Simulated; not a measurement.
# Hf2Mg2Ge2, a composed functional: a self-consistent calculation at fixed positions

Program: an electronic-structure code (development build), plane waves with its own PAW datasets. The cell is a known structure type with other elements put in, at an estimated volume. It was generated, and needn't be a real material.

## Input

Lengths are in Å, energies in eV and positions fractional. Keys for the starting density, mixing and convergence are left out.

```yaml
crystal:
  lattice:
    - [3.510326, 0.0, 0.0]
    - [0.0, 3.510326, 0.0]
    - [0.0, 0.0, 7.710018]
  atoms:
    - { symbol: Hf, position: [0.0, 0.5, 0.241] }
    - { symbol: Hf, position: [0.5, 0.0, 0.759] }
    - { symbol: Mg, position: [0.0, 0.5, 0.62] }
    - { symbol: Mg, position: [0.5, 0.0, 0.38] }
    - { symbol: Ge, position: [0.0, 0.0, 0.0] }
    - { symbol: Ge, position: [0.5, 0.5, 0.0] }
kpoints:
  mp_grid: { grid: [5, 5, 3], shift: [0.5, 0.5, 0.0] }
magnetization:
  spin_polarized: false
scf:
  occupations: { method: fermi_dirac }
  lower_state_search: "off"
hamiltonian:
  pseudopotentials: { kind: paw }
  xc: { exchange: rpw86, correlation: lda }
basis:
  ecutwfc: 420
```

## Result

- Free energy: -44362.1187 eV per cell, -7393.6865 eV per atom (its zero depends on the PAW datasets)
- Energy extrapolated to zero smearing: -44362.0482 eV per cell
- Valence electrons: 100
- k-points at the start of the run: 12
- Spin: not polarised

Electrons near each atom are the smooth valence density's integral over a sphere (radii in Å: Hf 1.40, Mg 1.40, Ge 1.40). The spheres may overlap, only waves up to 11 Å⁻¹ are summed, and the values aren't ionic charges.

| Atom | Electrons |
|---|---|
| Hf 1 | 24.56 |
| Hf 2 | 24.56 |
| Mg 3 | 9.40 |
| Mg 4 | 9.40 |
| Ge 5 | 13.85 |
| Ge 6 | 13.85 |

Long-wave Fourier components of the smooth valence density, as its integral over the cell times exp(-iG·r), in electrons:

| h k l | d, Å | Re | Im |
|---|---|---|---|
| 0 0 1 | 7.710 | 15.4 | 0.00 |
| 0 0 2 | 3.855 | -17.0 | 0.00 |
| 0 1 1 | 3.195 | 0.00 | 26.3 |
| 0 1 -1 | 3.195 | 0.00 | -26.3 |
| 1 0 1 | 3.195 | 0.00 | -26.3 |
| 1 0 -1 | 3.195 | 0.00 | 26.3 |
| 0 1 2 | 2.595 | 0.00 | 17.0 |
| 0 1 -2 | 2.595 | 0.00 | -17.0 |
| 1 0 2 | 2.595 | 0.00 | -17.0 |
| 1 0 -2 | 2.595 | 0.00 | 17.0 |
| 0 0 3 | 2.570 | 20.6 | 0.00 |
| 1 1 0 | 2.482 | -25.7 | 0.00 |
| 1 -1 0 | 2.482 | -25.7 | 0.00 |
| 1 1 1 | 2.363 | 24.2 | 0.00 |

This state isn't known to be the ground state.
